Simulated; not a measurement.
# PrF3, B3LYP5: a self-consistent calculation at fixed positions

Program: an electronic-structure code (development build), plane waves with its own PAW datasets. The cell is a known structure type with other elements put in, at an estimated volume. It was generated, and needn't be a real material.

## Input

Lengths are in Å, energies in eV and positions fractional. Keys for the starting density, mixing and convergence are left out.

```yaml
crystal:
  lattice:
    - [4.31363842, 0.0, 0.0]
    - [0.0, 4.31363842, 0.0]
    - [0.0, 0.0, 4.31363842]
  atoms:
    - { symbol: Pr, position: [0.0, 0.0, 0.0], spin: 2.0 }
    - { symbol: F, position: [0.5, 0.0, 0.0] }
    - { symbol: F, position: [0.0, 0.5, 0.0] }
    - { symbol: F, position: [0.0, 0.0, 0.5] }
kpoints:
  mp_grid: { grid: [4, 4, 4], shift: [0, 0, 0] }
magnetization:
  spin_polarized: true
scf:
  occupations: { method: fermi_dirac }
hamiltonian:
  pseudopotentials: { kind: paw }
  xc: b3lyp5
basis:
  ecutwfc: 420
```

## Result

- Free energy: -9380.1318 eV per cell, -2345.0329 eV per atom (its zero depends on the PAW datasets)
- Energy extrapolated to zero smearing: -9380.1318 eV per cell
- Valence electrons: 34
- k-points at the start of the run: 10
- Spin: collinear
- Total spin moment of the cell: about 2.0 μB

Electrons near each atom are the smooth valence density's integral over a sphere (radii in Å: Pr 1.40, F 0.96). The spheres may overlap, only waves up to 11 Å⁻¹ are summed, and the values aren't ionic charges. The spin moments are the program's own, from other spheres that don't overlap.

| Atom | Electrons | Spin moment, μB |
|---|---|---|
| Pr 1 | 10.74 | 1.85 |
| F 2 | 6.82 | 0.01 |
| F 3 | 6.82 | -0.01 |
| F 4 | 6.82 | -0.01 |

Long-wave Fourier components of the smooth valence density, as the integral over the cell of the density times exp(-iG·r), in electrons:

| h k l | d, Å | Re | Im |
|---|---|---|---|
| 0 0 1 | 4.314 | 14.6 | 0.00 |
| 0 1 0 | 4.314 | 14.6 | 0.00 |
| 1 0 0 | 4.314 | 14.5 | 0.00 |
| 0 1 1 | 3.050 | 0.21 | 0.00 |
| 0 1 -1 | 3.050 | 0.21 | 0.00 |
| 1 0 1 | 3.050 | 0.19 | 0.00 |
| 1 0 -1 | 3.050 | 0.19 | 0.00 |
| 1 1 0 | 3.050 | 0.19 | 0.00 |
| 1 -1 0 | 3.050 | 0.19 | 0.00 |
| 1 1 1 | 2.490 | -10.6 | 0.00 |
| 1 1 -1 | 2.490 | -10.6 | 0.00 |
| 1 -1 1 | 2.490 | -10.6 | 0.00 |
| 1 -1 -1 | 2.490 | -10.6 | 0.00 |
| 0 0 2 | 2.157 | 16.3 | 0.00 |

This state isn't known to be the ground state. A hybrid can settle in a wrong state on a partly filled d or f shell, so these values are doubtful.
